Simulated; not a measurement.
# LiIrF5Cl, PBE with spin-orbit coupling: a self-consistent calculation at fixed positions

Program: an electronic-structure code (development build), plane waves with its own PAW datasets. The cell is a crystal's, with a point defect. It was generated, and needn't be a real material.

## Input

Lengths are in Å, energies in eV and positions fractional. Keys for the starting density, mixing and convergence are left out.

```yaml
crystal:
  lattice:
    - [2.645265, 4.699911, 0.023011]
    - [-2.720082, 4.743106, 0.021768]
    - [-2.694028, 1.61863, 4.829686]
  atoms:
    - { symbol: Li, position: [0.517868, 0.00276, 0.510705] }
    - { symbol: Ir, position: [0.014432, 0.969907, 0.024208], spin: 1, spin_axis: [-0.46753, 0.2809, 0.83816] }
    - { symbol: F, position: [0.225525, 0.160499, 0.727788] }
    - { symbol: F, position: [0.655263, 0.431976, 0.800936] }
    - { symbol: Cl, position: [0.887103, 0.839914, 0.738653] }
    - { symbol: F, position: [0.79752, 0.826114, 0.23958] }
    - { symbol: F, position: [0.363541, 0.506825, 0.259075] }
    - { symbol: F, position: [0.097414, 0.188214, 0.22363] }
kpoints:
  mp_grid: { grid: [4, 5, 4], shift: [0.5, 0.0, 0.0] }
magnetization:
  noncollinear: true
  spin_orbit: true
scf:
  occupations: { method: fermi_dirac, width: 0.0399 }
hamiltonian:
  pseudopotentials: { kind: paw_fr }
  xc: pbe
basis:
  ecutwfc: 420
```

## Result

- Free energy: -17291.2530 eV per cell, -2161.4066 eV per atom (its zero depends on the PAW datasets)
- Energy extrapolated to zero smearing: -17291.2518 eV per cell
- Valence electrons: 62
- k-points at the start of the run: 80
- Spin: spinor wavefunctions
- Total spin moment of the cell: about (-0.5, 1.1, 0.8) μB

Electrons near each atom are the smooth valence density's integral over a sphere (radii in Å: Li 1.40, Ir 1.40, F 0.96, Cl 1.28). The spheres may overlap, only waves up to 11 Å⁻¹ are summed, and the values aren't ionic charges. The spin moments are the program's own, under a smooth weight round each atom that overlaps its neighbours', so an atom can show some of a neighbour's spin and they needn't add up to the total.

| Atom | Electrons | Spin moment (x, y, z), μB |
|---|---|---|
| Li 1 | 3.38 | -0.01, 0.01, 0.01 |
| Ir 2 | 16.01 | -0.23, 0.57, 0.40 |
| F 3 | 6.60 | -0.03, 0.07, 0.05 |
| F 4 | 6.66 | -0.06, 0.12, 0.09 |
| Cl 5 | 6.25 | -0.03, 0.08, 0.06 |
| F 6 | 6.69 | -0.05, 0.12, 0.08 |
| F 7 | 6.68 | -0.06, 0.13, 0.09 |
| F 8 | 6.58 | -0.03, 0.07, 0.05 |

Long-wave Fourier components of the smooth valence density, as its integral over the cell times exp(-iG·r), in electrons:

| h k l | d, Å | Re | Im |
|---|---|---|---|
| 0 0 1 | 4.823 | 12.6 | -3.10 |
| 1 1 0 | 4.475 | 8.74 | 1.95 |
| 0 1 1 | 4.473 | 12.5 | 1.42 |
| 1 0 0 | 4.419 | 14.5 | -1.02 |
| 1 1 1 | 3.971 | 20.4 | -1.57 |
| 0 1 0 | 3.932 | 12.9 | -1.66 |
| 1 0 -1 | 3.892 | 17.4 | 4.46 |
| 0 1 2 | 2.872 | 10.6 | -3.68 |
| 1 0 1 | 2.858 | 7.40 | -2.45 |
| 1 1 -1 | 2.858 | 6.77 | -0.37 |
| 1 2 1 | 2.734 | -0.56 | 1.81 |
| 2 1 0 | 2.696 | -3.73 | -0.94 |
| 1 -1 -1 | 2.682 | -4.54 | 2.02 |
| 1 1 2 | 2.478 | 7.25 | 3.78 |

This state isn't known to be the ground state.
